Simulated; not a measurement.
# CH3, r2SCAN: a self-consistent calculation at fixed positions

Program: an electronic-structure code (development build), plane waves with its own PAW datasets. The system is an isolated atom, molecule or cluster in a periodic box.

## Input

Lengths are in Å, energies in eV and positions fractional. Keys for the starting density, mixing and convergence are left out.

```yaml
crystal:
  lattice:
    - [9.640124, 0.0, 0.0]
    - [0.0, 8.732495, 0.0]
    - [0.0, 0.0, 9.766379]
  atoms:
    - { symbol: C, position: [0.526804631, 0.542491025, 0.524488351], spin: 1.0 }
    - { symbol: H, position: [0.584410413, 0.452088918, 0.578320566] }
    - { symbol: H, position: [0.415589587, 0.51325795, 0.531970576] }
    - { symbol: H, position: [0.558604518, 0.547911082, 0.421679434] }
kpoints:
  mp_grid: { grid: [1, 1, 1], shift: [0.0, 0.0, 0.0] }
magnetization:
  spin_polarized: true
scf:
  occupations: { method: fermi_dirac }
hamiltonian:
  pseudopotentials: { kind: paw }
  xc: r2scan
basis:
  ecutwfc: 500
```

## Result

- Free energy: -298.0557 eV per cell, -74.5139 eV per atom (its zero depends on the PAW datasets)
- Energy extrapolated to zero smearing: -298.0557 eV per cell
- Valence electrons: 7
- k-points at the start of the run: 1
- Spin: collinear
- Total spin moment of the cell: about 1.0 μB

Electrons near each atom are the smooth valence density's integral over a sphere (radii in Å: C 1.06, H 0.66). The spheres may overlap, only waves up to 11 Å⁻¹ are summed, and the values aren't ionic charges. The spin moments are the program's own, from other spheres that don't overlap.

| Atom | Electrons | Spin moment, μB |
|---|---|---|
| C 1 | 4.20 | 0.17 |
| H 2 | 0.86 | 0.00 |
| H 3 | 0.86 | 0.00 |
| H 4 | 0.92 | 0.00 |

Long-wave Fourier components of the smooth valence density, as its integral over the cell times exp(-iG·r), in electrons:

| h k l | d, Å | Re | Im |
|---|---|---|---|
| 0 0 1 | 9.766 | -6.38 | 0.80 |
| 1 0 0 | 9.640 | -6.29 | 0.99 |
| 0 1 0 | 8.732 | -6.35 | 1.13 |
| 1 0 1 | 6.861 | 5.68 | -1.55 |
| 1 0 -1 | 6.861 | 5.83 | -0.16 |
| 0 1 1 | 6.510 | 5.86 | -1.78 |
| 0 1 -1 | 6.510 | 5.74 | -0.32 |
| 1 1 0 | 6.472 | 5.62 | -1.93 |
| 1 -1 0 | 6.472 | 5.81 | 0.18 |
| 1 1 1 | 5.395 | -5.11 | 2.45 |
| 1 1 -1 | 5.395 | -5.16 | 1.03 |
| 1 -1 1 | 5.395 | -5.20 | 0.34 |
| 1 -1 -1 | 5.395 | -5.43 | -0.78 |
| 0 0 2 | 4.883 | 4.84 | -1.33 |

This state isn't known to be the ground state.
